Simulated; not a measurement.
# BP2Rb7, PBEsol: a self-consistent calculation at fixed positions

Program: an electronic-structure code (development build), plane waves with its own PAW datasets. The system is an isolated atom, molecule or cluster in a periodic box.

## Input

Lengths are in Å, energies in eV and positions fractional. Keys for the starting density, mixing and convergence are left out.

```yaml
crystal:
  lattice:
    - [13.900808, 0.0, 0.0]
    - [0.0, 13.900808, 0.0]
    - [0.0, 0.0, 13.900808]
  atoms:
    - { symbol: B, position: [0.395561595, 0.496135254, 0.564411103] }
    - { symbol: P, position: [0.29112319, 0.5, 0.628822207] }
    - { symbol: P, position: [0.5, 0.5, 0.5] }
    - { symbol: Rb, position: [0.479901551, 0.647026975, 0.706696186] }
    - { symbol: Rb, position: [0.311221638, 0.647026975, 0.42212602] }
    - { symbol: Rb, position: [0.510247606, 0.458686317, 0.258158234] }
    - { symbol: Rb, position: [0.594587562, 0.710952304, 0.400443317] }
    - { symbol: Rb, position: [0.72657727, 0.578833121, 0.564411103] }
    - { symbol: Rb, position: [0.527551302, 0.390492463, 0.72837889] }
    - { symbol: Rb, position: [0.642237313, 0.326567134, 0.42212602] }
kpoints:
  mp_grid: { grid: [1, 1, 1], shift: [0.0, 0.0, 0.0] }
magnetization:
  spin_polarized: false
scf:
  occupations: { method: fermi_dirac, width: 0.0809 }
  lower_state_search: "off"
hamiltonian:
  pseudopotentials: { kind: paw }
  xc: pbesol
basis:
  ecutwfc: 420
```

## Result

- Free energy: -24149.0502 eV per cell, -2414.9050 eV per atom (its zero depends on the PAW datasets)
- Energy extrapolated to zero smearing: -24148.9219 eV per cell
- Valence electrons: 76
- k-points at the start of the run: 1
- Spin: not polarised

Electrons near each atom are the smooth valence density's integral over a sphere (radii in Å: B 1.15, P 1.39, Rb 1.40). The spheres may overlap, only waves up to 11 Å⁻¹ are summed, and the values aren't ionic charges.

| Atom | Electrons |
|---|---|
| B 1 | 3.29 |
| P 2 | 4.64 |
| P 3 | 4.78 |
| Rb 4 | 7.45 |
| Rb 5 | 7.45 |
| Rb 6 | 7.45 |
| Rb 7 | 7.45 |
| Rb 8 | 7.45 |
| Rb 9 | 7.44 |
| Rb 10 | 7.45 |

Long-wave Fourier components of the smooth valence density, as its integral over the cell times exp(-iG·r), in electrons:

| h k l | d, Å | Re | Im |
|---|---|---|---|
| 0 0 1 | 13.901 | -44.8 | 3.34 |
| 0 1 0 | 13.901 | -51.6 | 10.7 |
| 1 0 0 | 13.901 | -50.6 | 6.33 |
| 0 1 1 | 9.829 | 28.7 | -15.5 |
| 0 1 -1 | 9.829 | 29.6 | -4.72 |
| 1 0 1 | 9.829 | 28.5 | -6.94 |
| 1 0 -1 | 9.829 | 22.0 | -3.21 |
| 1 1 0 | 9.829 | 39.0 | -5.67 |
| 1 -1 0 | 9.829 | 29.0 | 3.26 |
| 1 1 1 | 8.026 | -19.7 | 5.13 |
| 1 1 -1 | 8.026 | -18.1 | 6.47 |
| 1 -1 1 | 8.026 | -14.4 | 1.24 |
| 1 -1 -1 | 8.026 | -10.6 | -8.56 |
| 0 0 2 | 6.950 | 0.80 | 2.24 |

This state isn't known to be the ground state.
